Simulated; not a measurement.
# Sm2S4Rb2, LDA +U: a self-consistent calculation at fixed positions

Program: an electronic-structure code (development build), plane waves with its own PAW datasets. The cell is strained, with displaced atoms. It was generated, and needn't be a real material.

## Input

Lengths are in Å, energies in eV and positions fractional. Keys for the starting density, mixing and convergence are left out.

```yaml
crystal:
  lattice:
    - [6.654166, 3.80343, -0.000813]
    - [-2.022985, 3.465558, 0.004702]
    - [-0.102612, -2.35962, 7.705957]
  atoms:
    - { symbol: Sm, position: [0.278572, 0.743404, 0.508885], spin: 5.0 }
    - { symbol: Sm, position: [0.736773, 0.293025, 0.502513], spin: -5.0 }
    - { symbol: S, position: [0.13322, 0.296566, 0.721147] }
    - { symbol: S, position: [0.640037, 0.862145, 0.712446] }
    - { symbol: S, position: [0.398114, 0.161214, 0.338472] }
    - { symbol: S, position: [0.891885, 0.665071, 0.296798] }
    - { symbol: Rb, position: [0.974669, 0.914537, 0.970356] }
    - { symbol: Rb, position: [0.499256, 0.491357, 0.9916] }
kpoints:
  mp_grid: { grid: [3, 5, 3], shift: [0.0, 0.0, 0.5] }
magnetization:
  spin_polarized: true
scf:
  occupations: { method: fermi_dirac }
hamiltonian:
  pseudopotentials: { kind: paw }
  xc: lda
  hubbard:
    projectors: all-electron-ortho-atomic
    sites: [{ species: Sm, l: f, u_eff: 3.65 }]
basis:
  ecutwfc: 420
```

## Result

- Free energy: -25927.5167 eV per cell, -3240.9396 eV per atom (its zero depends on the PAW datasets)
- Energy extrapolated to zero smearing: -25927.4821 eV per cell
- Valence electrons: 74
- k-points at the start of the run: 23
- Spin: collinear
- Total spin moment of the cell: about 0.0 μB

Electrons near each atom are the smooth valence density's integral over a sphere (radii in Å: Sm 1.40, S 1.32, Rb 1.40). The spheres may overlap, only waves up to 11 Å⁻¹ are summed, and the values aren't ionic charges. The spin moments are the program's own, from other spheres that don't overlap.

| Atom | Electrons | Spin moment, μB |
|---|---|---|
| Sm 1 | 13.62 | 5.15 |
| Sm 2 | 13.61 | -5.15 |
| S 3 | 5.24 | -0.07 |
| S 4 | 5.35 | 0.03 |
| S 5 | 5.40 | -0.03 |
| S 6 | 5.21 | 0.05 |
| Rb 7 | 7.49 | 0.00 |
| Rb 8 | 7.46 | 0.00 |

Long-wave Fourier components of the smooth valence density, as its integral over the cell times exp(-iG·r), in electrons:

| h k l | d, Å | Re | Im |
|---|---|---|---|
| 0 0 1 | 7.708 | -19.7 | 3.69 |
| 1 0 0 | 7.561 | -3.65 | 1.69 |
| 1 0 -1 | 5.902 | 3.63 | 0.69 |
| 1 0 1 | 5.004 | 4.83 | 1.80 |
| 0 1 0 | 3.885 | -2.58 | 2.18 |
| 0 1 -1 | 3.881 | 1.32 | 0.85 |
| 0 0 2 | 3.854 | 19.7 | 3.46 |
| 2 0 0 | 3.780 | -8.83 | 3.48 |
| 1 0 -2 | 3.687 | -4.25 | -0.68 |
| 2 0 -1 | 3.638 | 16.3 | 0.52 |
| 1 -1 0 | 3.528 | -5.99 | -3.87 |
| 1 1 -1 | 3.500 | -9.73 | 4.82 |
| 1 -1 1 | 3.408 | 15.6 | 2.62 |
| 1 1 0 | 3.388 | 15.3 | 1.23 |

This state isn't known to be the ground state. An open f shell has many self-consistent states, and a run often ends in a higher one.
